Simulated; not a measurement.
# O8W2Co2, PBE +U: a self-consistent calculation at fixed positions

Program: an electronic-structure code (development build), plane waves with its own PAW datasets. The cell is strained, with displaced atoms. It was generated, and needn't be a real material.

## Input

Lengths are in Å, energies in eV and positions fractional. Keys for the starting density, mixing and convergence are left out.

```yaml
crystal:
  lattice:
    - [4.676139, 0.057272, 0.031282]
    - [0.069751, 5.718713, 0.035829]
    - [0.033169, 0.031194, 4.875417]
  atoms:
    - { symbol: O, position: [0.259541, 0.361698, 0.389065] }
    - { symbol: O, position: [0.719191, 0.373112, 0.093178] }
    - { symbol: O, position: [0.74072, 0.627279, 0.606467] }
    - { symbol: O, position: [0.252637, 0.62378, 0.8919] }
    - { symbol: W, position: [0.975175, 0.179656, 0.2639], spin: 1.0 }
    - { symbol: W, position: [0.988128, 0.834448, 0.731544], spin: -1.0 }
    - { symbol: O, position: [0.217266, 0.113527, 0.926085] }
    - { symbol: O, position: [0.780036, 0.102005, 0.57015] }
    - { symbol: O, position: [0.757972, 0.885631, 0.062029] }
    - { symbol: O, position: [0.218569, 0.900245, 0.421413] }
    - { symbol: Co, position: [0.486624, 0.672632, 0.245541], spin: 3.0 }
    - { symbol: Co, position: [0.489915, 0.33357, 0.735524], spin: -3.0 }
kpoints:
  mp_grid: { grid: [4, 3, 4], shift: [0.5, 0.0, 0.0] }
magnetization:
  spin_polarized: true
scf:
  occupations: { method: fermi_dirac }
hamiltonian:
  pseudopotentials: { kind: paw }
  xc: pbe
  hubbard:
    projectors: all-electron-ortho-atomic
    sites: [{ species: Co, l: d, u_eff: 1.36 }]
basis:
  ecutwfc: 420
```

## Result

- Free energy: -35560.0808 eV per cell, -2963.3401 eV per atom (its zero depends on the PAW datasets)
- Energy extrapolated to zero smearing: -35560.0801 eV per cell
- Valence electrons: 110
- k-points at the start of the run: 24
- Spin: collinear
- Total spin moment of the cell: about 0.0 μB

Electrons near each atom are the smooth valence density's integral over a sphere (radii in Å: O 0.95, W 1.40, Co 1.39). The spheres may overlap, only waves up to 11 Å⁻¹ are summed, and the values aren't ionic charges. The spin moments are the program's own, from other spheres that don't overlap.

| Atom | Electrons | Spin moment, μB |
|---|---|---|
| O 1 | 5.77 | -0.01 |
| O 2 | 5.77 | -0.01 |
| O 3 | 5.78 | 0.00 |
| O 4 | 5.73 | 0.01 |
| W 5 | 13.61 | -0.01 |
| W 6 | 13.59 | 0.01 |
| O 7 | 5.73 | -0.05 |
| O 8 | 5.94 | -0.02 |
| O 9 | 5.75 | 0.04 |
| O 10 | 5.83 | 0.03 |
| Co 11 | 16.51 | 2.43 |
| Co 12 | 16.54 | -2.45 |

Long-wave Fourier components of the smooth valence density, as its integral over the cell times exp(-iG·r), in electrons:

| h k l | d, Å | Re | Im |
|---|---|---|---|
| 0 1 0 | 5.717 | -2.30 | -0.52 |
| 0 0 1 | 4.875 | -2.39 | 0.33 |
| 1 0 0 | 4.675 | -7.33 | 0.10 |
| 0 1 1 | 3.732 | 3.77 | 1.18 |
| 0 1 -1 | 3.687 | -6.17 | 1.45 |
| 1 1 0 | 3.663 | 24.3 | 1.37 |
| 1 -1 0 | 3.577 | 24.4 | 2.06 |
| 1 0 1 | 3.397 | -2.06 | 0.93 |
| 1 0 -1 | 3.352 | -1.40 | -0.74 |
| 1 1 1 | 2.954 | -33.2 | -3.19 |
| 1 1 -1 | 2.903 | 30.9 | 0.76 |
| 1 -1 1 | 2.887 | 30.1 | 5.15 |
| 1 -1 -1 | 2.880 | -33.2 | -2.14 |
| 0 2 0 | 2.858 | -17.6 | 1.06 |

This state isn't known to be the ground state.
